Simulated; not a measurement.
# Si12, PBE: a self-consistent calculation at fixed positions

Program: an electronic-structure code (development build), plane waves with its own PAW datasets. The cell is a known structure type with other elements put in, then strained and with its atoms displaced. It was generated, and needn't be a real material.

## Input

Lengths are in Å, energies in eV and positions fractional. Keys for the starting density, mixing and convergence are left out.

```yaml
crystal:
  lattice:
    - [5.735381, 0.01272, 0.003495]
    - [0.01272, 5.734849, 0.006975]
    - [0.004113, 0.00821, 6.776156]
  atoms:
    - { symbol: Si, position: [0.106174, 0.034719, 0.991801] }
    - { symbol: Si, position: [0.433432, 0.575868, 0.750562] }
    - { symbol: Si, position: [0.940051, 0.920072, 0.503929] }
    - { symbol: Si, position: [0.558499, 0.402916, 0.248199] }
    - { symbol: Si, position: [0.167491, 0.371719, 0.227932] }
    - { symbol: Si, position: [0.080051, 0.684425, 0.966508] }
    - { symbol: Si, position: [0.813495, 0.61126, 0.745889] }
    - { symbol: Si, position: [0.864214, 0.325268, 0.491269] }
    - { symbol: Si, position: [0.651041, 0.111859, 0.003784] }
    - { symbol: Si, position: [0.650406, 0.835548, 0.252193] }
    - { symbol: Si, position: [0.314721, 0.883399, 0.524967] }
    - { symbol: Si, position: [0.371136, 0.152078, 0.759592] }
kpoints:
  mp_grid: { grid: [3, 3, 3], shift: [0.5, 0.5, 0.0] }
magnetization:
  spin_polarized: false
scf:
  occupations: { method: fermi_dirac }
  lower_state_search: "off"
hamiltonian:
  pseudopotentials: { kind: paw }
  xc: pbe
basis:
  ecutwfc: 420
```

## Result

- Free energy: -7624.9786 eV per cell, -635.4149 eV per atom (its zero depends on the PAW datasets)
- Energy extrapolated to zero smearing: -7624.9718 eV per cell
- Valence electrons: 48
- k-points at the start of the run: 14
- Spin: not polarised

Electrons near each atom are the smooth valence density's integral over a sphere (radii in Å: Si 1.40). The spheres may overlap, only waves up to 11 Å⁻¹ are summed, and the values aren't ionic charges.

| Atom | Electrons |
|---|---|
| Si 1 | 3.67 |
| Si 2 | 3.47 |
| Si 3 | 3.57 |
| Si 4 | 3.44 |
| Si 5 | 3.33 |
| Si 6 | 3.77 |
| Si 7 | 3.69 |
| Si 8 | 3.39 |
| Si 9 | 3.47 |
| Si 10 | 3.31 |
| Si 11 | 3.61 |
| Si 12 | 3.65 |

Long-wave Fourier components of the smooth valence density, as its integral over the cell times exp(-iG·r), in electrons:

| h k l | d, Å | Re | Im |
|---|---|---|---|
| 0 0 1 | 6.776 | 0.52 | 1.16 |
| 1 0 0 | 5.735 | 0.10 | 0.00 |
| 0 1 0 | 5.735 | 1.24 | 0.48 |
| 0 1 1 | 4.383 | -2.14 | -0.85 |
| 1 0 1 | 4.380 | 1.67 | -1.57 |
| 1 0 -1 | 4.375 | -2.14 | -1.52 |
| 0 1 -1 | 4.372 | 2.67 | -1.01 |
| 1 1 0 | 4.064 | 0.56 | 0.27 |
| 1 -1 0 | 4.046 | 1.19 | -2.44 |
| 1 1 1 | 3.489 | 0.08 | 3.92 |
| 1 1 -1 | 3.482 | -2.08 | 3.34 |
| 1 -1 -1 | 3.475 | -3.62 | -0.24 |
| 1 -1 1 | 3.473 | 3.82 | -1.06 |
| 0 0 2 | 3.388 | -0.11 | 0.03 |

This state isn't known to be the ground state.
